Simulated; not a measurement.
# Sb4Pd2Nd2, PBE: a self-consistent calculation at fixed positions

Program: an electronic-structure code (development build), plane waves with its own PAW datasets. The cell is strained, with displaced atoms. It was generated, and needn't be a real material.

## Input

Lengths are in Å, energies in eV and positions fractional. Keys for the starting density, mixing and convergence are left out.

```yaml
crystal:
  lattice:
    - [4.607975, -0.031184, -0.131483]
    - [-0.031184, 4.608163, 0.077358]
    - [-0.287347, 0.169061, 9.621677]
  atoms:
    - { symbol: Sb, position: [0.75713, 0.234384, 0.505218] }
    - { symbol: Sb, position: [0.248414, 0.75309, 0.498648] }
    - { symbol: Pd, position: [0.750461, 0.238865, 0.000956] }
    - { symbol: Pd, position: [0.247746, 0.759883, 0.002085] }
    - { symbol: Nd, position: [0.260152, 0.244863, 0.254165] }
    - { symbol: Nd, position: [0.765348, 0.762898, 0.751117] }
    - { symbol: Sb, position: [0.264403, 0.270002, 0.654235] }
    - { symbol: Sb, position: [0.74447, 0.749691, 0.337809] }
kpoints:
  mp_grid: { grid: [4, 4, 2], shift: [0.0, 0.0, 0.5] }
magnetization:
  spin_polarized: false
scf:
  occupations: { method: fermi_dirac }
  lower_state_search: "off"
hamiltonian:
  pseudopotentials: { kind: paw }
  xc: pbe
basis:
  ecutwfc: 420
```

## Result

- Free energy: -54540.1951 eV per cell, -6817.5244 eV per atom (its zero depends on the PAW datasets)
- Energy extrapolated to zero smearing: -54539.5751 eV per cell
- Valence electrons: 124
- k-points at the start of the run: 16
- Spin: not polarised

Electrons near each atom are the smooth valence density's integral over a sphere (radii in Å: Sb 1.40, Pd 1.40, Nd 1.40). The spheres may overlap, only waves up to 11 Å⁻¹ are summed, and the values aren't ionic charges.

| Atom | Electrons |
|---|---|
| Sb 1 | 13.43 |
| Sb 2 | 13.44 |
| Pd 3 | 16.96 |
| Pd 4 | 16.97 |
| Nd 5 | 11.53 |
| Nd 6 | 11.52 |
| Sb 7 | 13.35 |
| Sb 8 | 13.28 |

Long-wave Fourier components of the smooth valence density, as its integral over the cell times exp(-iG·r), in electrons:

| h k l | d, Å | Re | Im |
|---|---|---|---|
| 0 0 1 | 9.605 | -9.25 | -0.37 |
| 0 0 2 | 4.803 | 24.4 | -0.97 |
| 0 1 0 | 4.606 | 2.97 | 0.13 |
| 1 0 0 | 4.602 | -0.26 | 0.01 |
| 1 0 -1 | 4.247 | 0.61 | -0.23 |
| 0 1 1 | 4.209 | 2.30 | 0.00 |
| 0 1 -1 | 4.099 | 0.28 | 1.32 |
| 1 0 1 | 4.059 | 0.50 | 1.69 |
| 1 0 -2 | 3.423 | 17.7 | -1.38 |
| 0 1 2 | 3.382 | -15.3 | 0.19 |
| 1 -1 0 | 3.275 | -10.2 | 0.86 |
| 0 1 -2 | 3.269 | 19.7 | -1.83 |
| 1 1 0 | 3.236 | 10.6 | 3.84 |
| 1 0 2 | 3.230 | -15.0 | -0.47 |

This state isn't known to be the ground state.
